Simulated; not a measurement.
# Li2Ti4O8, PBE: a self-consistent calculation at fixed positions

Program: an electronic-structure code (development build), plane waves with its own PAW datasets. The cell is strained, with displaced atoms. It was generated, and needn't be a real material.

## Input

Lengths are in Å, energies in eV and positions fractional. Keys for the starting density, mixing and convergence are left out.

```yaml
crystal:
  lattice:
    - [0.061204, 4.517565, 4.211796]
    - [4.28674, -0.08489, 4.35789]
    - [4.096355, 4.473275, 0.105494]
  atoms:
    - { symbol: Li, position: [0.000678, 0.015357, 0.003732] }
    - { symbol: Li, position: [0.299898, 0.232648, 0.217898] }
    - { symbol: Ti, position: [0.664462, 0.588936, 0.608179] }
    - { symbol: Ti, position: [0.107628, 0.628147, 0.620575] }
    - { symbol: Ti, position: [0.620118, 0.635652, 0.122319] }
    - { symbol: Ti, position: [0.658038, 0.071537, 0.642841] }
    - { symbol: O, position: [0.387367, 0.396821, 0.400181] }
    - { symbol: O, position: [0.398842, 0.892903, 0.847032] }
    - { symbol: O, position: [0.363625, 0.412068, 0.835733] }
    - { symbol: O, position: [0.848309, 0.436743, 0.859623] }
    - { symbol: O, position: [0.840542, 0.389089, 0.379803] }
    - { symbol: O, position: [0.857335, 0.872786, 0.876684] }
    - { symbol: O, position: [0.393328, 0.828624, 0.402786] }
    - { symbol: O, position: [0.867833, 0.84266, 0.441881] }
kpoints:
  mp_grid: { grid: [4, 4, 4], shift: [0.0, 0.0, 0.5] }
magnetization:
  spin_polarized: false
scf:
  occupations: { method: fermi_dirac }
  lower_state_search: "off"
hamiltonian:
  pseudopotentials: { kind: paw }
  xc: pbe
basis:
  ecutwfc: 420
```

## Result

- Free energy: -14965.5248 eV per cell, -1068.9661 eV per atom (its zero depends on the PAW datasets)
- Energy extrapolated to zero smearing: -14965.4129 eV per cell
- Valence electrons: 102
- k-points at the start of the run: 32
- Spin: not polarised

Electrons near each atom are the smooth valence density's integral over a sphere (radii in Å: Li 1.40, Ti 1.40, O 0.95). The spheres may overlap, only waves up to 11 Å⁻¹ are summed, and the values aren't ionic charges.

| Atom | Electrons |
|---|---|
| Li 1 | 3.03 |
| Li 2 | 3.04 |
| Ti 3 | 11.77 |
| Ti 4 | 11.96 |
| Ti 5 | 11.66 |
| Ti 6 | 11.91 |
| O 7 | 5.71 |
| O 8 | 5.69 |
| O 9 | 5.66 |
| O 10 | 5.80 |
| O 11 | 5.73 |
| O 12 | 5.72 |
| O 13 | 5.69 |
| O 14 | 5.86 |

Long-wave Fourier components of the smooth valence density, as its integral over the cell times exp(-iG·r), in electrons:

| h k l | d, Å | Re | Im |
|---|---|---|---|
| 0 1 0 | 5.133 | -14.6 | 17.6 |
| 1 1 1 | 5.005 | -15.4 | -15.3 |
| 1 0 0 | 4.893 | -11.3 | 17.3 |
| 0 0 1 | 4.828 | -15.1 | 16.1 |
| 1 0 1 | 4.536 | -4.17 | 0.82 |
| 1 1 0 | 4.226 | -3.37 | 0.20 |
| 0 1 1 | 4.154 | 1.35 | -0.53 |
| 1 -1 0 | 3.109 | 4.92 | -0.83 |
| 0 1 -1 | 3.104 | 6.63 | -4.29 |
| 2 1 1 | 3.080 | 4.70 | -2.20 |
| 1 2 1 | 3.055 | 5.69 | -3.77 |
| 1 1 2 | 3.020 | 5.25 | 1.80 |
| 1 0 -1 | 2.878 | 3.83 | -4.09 |
| 1 -1 1 | 2.740 | 9.64 | -9.45 |

This state isn't known to be the ground state.
